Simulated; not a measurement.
# Br6Cr2Cs2, a composed functional +U: a self-consistent calculation at fixed positions

Program: an electronic-structure code (development build), plane waves with its own PAW datasets. The cell is strained, with displaced atoms. It was generated, and needn't be a real material.

## Input

Lengths are in Å, energies in eV and positions fractional. Keys for the starting density, mixing and convergence are left out.

```yaml
crystal:
  lattice:
    - [3.854273, 6.663634, 0.060435]
    - [-3.768301, 6.613998, 0.003266]
    - [0.049017, 0.031534, 6.517589]
  atoms:
    - { symbol: Br, position: [0.159514, 0.683118, 0.273573] }
    - { symbol: Br, position: [0.322182, 0.836169, 0.77069] }
    - { symbol: Br, position: [0.161267, 0.171736, 0.275109] }
    - { symbol: Br, position: [0.843428, 0.325953, 0.761845] }
    - { symbol: Br, position: [0.67469, 0.167445, 0.279193] }
    - { symbol: Br, position: [0.834141, 0.849468, 0.777849] }
    - { symbol: Cr, position: [0.99409, 0.006578, 0.989534] }
    - { symbol: Cr, position: [0.998484, 0.004747, 0.490194] }
    - { symbol: Cs, position: [0.330007, 0.339093, 0.747301] }
    - { symbol: Cs, position: [0.661144, 0.67136, 0.253888] }
kpoints:
  mp_grid: { grid: [3, 3, 3], shift: [0.5, 0.5, 0.0] }
magnetization:
  spin_polarized: false
scf:
  occupations: { method: fermi_dirac }
  lower_state_search: "off"
hamiltonian:
  pseudopotentials: { kind: paw }
  xc: { exchange: { pbe: 0.68, rpw86: 0.32 }, correlation: vwn5 }
  hubbard:
    projectors: all-electron-ortho-atomic
    sites: [{ species: Cr, l: d, u: 7.18, j: 0.53 }]
basis:
  ecutwfc: 420
```

## Result

- Free energy: -35335.2552 eV per cell, -3533.5255 eV per atom (its zero depends on the PAW datasets)
- Energy extrapolated to zero smearing: -35335.2552 eV per cell
- Valence electrons: 88
- k-points at the start of the run: 14
- Spin: not polarised

Electrons near each atom are the smooth valence density's integral over a sphere (radii in Å: Br 1.40, Cr 1.40, Cs 1.40). The spheres may overlap, only waves up to 11 Å⁻¹ are summed, and the values aren't ionic charges.

| Atom | Electrons |
|---|---|
| Br 1 | 6.17 |
| Br 2 | 6.16 |
| Br 3 | 6.15 |
| Br 4 | 6.17 |
| Br 5 | 6.17 |
| Br 6 | 6.17 |
| Cr 7 | 12.83 |
| Cr 8 | 12.86 |
| Cs 9 | 6.68 |
| Cs 10 | 6.68 |

Eigenvalues of the Hubbard occupation matrices (for one spin):

- Cr 7 3d: 0.04 0.13 0.13 0.99 0.99
- Cr 8 3d: 0.04 0.12 0.15 0.99 0.99

Long-wave Fourier components of the smooth valence density, as its integral over the cell times exp(-iG·r), in electrons:

| h k l | d, Å | Re | Im |
|---|---|---|---|
| 1 0 0 | 6.647 | 25.4 | 0.35 |
| 1 1 0 | 6.638 | 25.5 | -0.24 |
| 0 1 0 | 6.573 | 25.2 | -1.01 |
| 0 0 1 | 6.517 | -0.93 | 0.13 |
| 1 0 1 | 4.695 | 1.61 | 1.59 |
| 1 1 1 | 4.673 | -1.86 | -0.29 |
| 0 1 -1 | 4.647 | -1.33 | 1.45 |
| 1 1 -1 | 4.628 | 1.38 | -0.83 |
| 1 0 -1 | 4.613 | -1.47 | 0.90 |
| 0 1 1 | 4.609 | 1.82 | 1.69 |
| 2 1 0 | 3.849 | 21.6 | 0.31 |
| 1 -1 0 | 3.811 | 21.5 | 2.11 |
| 1 2 0 | 3.806 | 21.6 | 0.08 |
| 2 1 1 | 3.337 | 0.29 | 0.45 |

A later search on this cell and these settings reached a lower state, so the state above isn't the ground state.
